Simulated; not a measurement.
# O4S2Sc4, r2SCAN: a self-consistent calculation at fixed positions

Program: an electronic-structure code (development build), plane waves with its own PAW datasets. The cell is a slab in vacuum. It was generated, and needn't be a real material.

## Input

Lengths are in Å, energies in eV and positions fractional. Keys for the starting density, mixing and convergence are left out.

```yaml
crystal:
  lattice:
    - [12.443665, 0.0, 0.0]
    - [0.001691, -3.492182, 0.0]
    - [0.0, 0.0, 19.10685153]
  atoms:
    - { symbol: O, position: [0.064786, 0.55206, 0.48864331] }
    - { symbol: O, position: [0.570226, 0.130146, 0.5551334] }
    - { symbol: O, position: [0.45637, 0.601146, 0.50736646] }
    - { symbol: O, position: [0.925017, 0.099683, 0.54281229] }
    - { symbol: S, position: [0.255321, 0.02702, 0.45361418] }
    - { symbol: S, position: [0.744051, 0.112978, 0.4448666] }
    - { symbol: Sc, position: [0.917025, 0.611305, 0.49339887] }
    - { symbol: Sc, position: [0.399045, 0.115177, 0.54222665] }
    - { symbol: Sc, position: [0.606381, 0.576956, 0.50423887] }
    - { symbol: Sc, position: [0.100299, 0.104718, 0.55044829] }
kpoints:
  mp_grid: { grid: [2, 5, 1], shift: [0.0, 0.0, 0.0] }
magnetization:
  spin_polarized: false
scf:
  occupations: { method: fermi_dirac }
  lower_state_search: "off"
hamiltonian:
  pseudopotentials: { kind: paw }
  xc: r2scan
efield:
  axis: 3
  dipole_correction: true
basis:
  ecutwfc: 500
```

## Result

- Free energy: -12660.3405 eV per cell, -1266.0340 eV per atom (its zero depends on the PAW datasets)
- Energy extrapolated to zero smearing: -12660.2866 eV per cell
- Valence electrons: 80
- k-points at the start of the run: 6
- Spin: not polarised

Electrons near each atom are the smooth valence density's integral over a sphere (radii in Å: O 0.95, S 1.32, Sc 1.40). The spheres may overlap, only waves up to 11 Å⁻¹ are summed, and the values aren't ionic charges.

| Atom | Electrons |
|---|---|
| O 1 | 5.75 |
| O 2 | 5.74 |
| O 3 | 5.84 |
| O 4 | 5.74 |
| S 5 | 5.12 |
| S 6 | 5.27 |
| Sc 7 | 10.21 |
| Sc 8 | 9.88 |
| Sc 9 | 10.18 |
| Sc 10 | 9.59 |

Long-wave Fourier components of the smooth valence density, as its integral over the cell times exp(-iG·r), in electrons:

| h k l | d, Å | Re | Im |
|---|---|---|---|
| 0 0 1 | 19.107 | -76.7 | 5.66 |
| 1 0 0 | 12.444 | 0.04 | 0.72 |
| 1 0 1 | 10.427 | 1.99 | -1.98 |
| 1 0 -1 | 10.427 | -2.10 | 0.26 |
| 0 0 2 | 9.553 | 67.5 | -10.5 |
| 1 0 2 | 7.578 | -3.42 | 3.42 |
| 1 0 -2 | 7.578 | 3.67 | -0.99 |
| 0 0 3 | 6.369 | -54.6 | 14.1 |
| 2 0 0 | 6.222 | 17.8 | -2.09 |
| 2 0 1 | 5.916 | -16.9 | 8.48 |
| 2 0 -1 | 5.916 | -18.5 | -4.89 |
| 1 0 3 | 5.670 | 4.02 | -4.84 |
| 1 0 -3 | 5.670 | -4.52 | 1.50 |
| 2 0 2 | 5.214 | 16.0 | -13.2 |

This state isn't known to be the ground state.
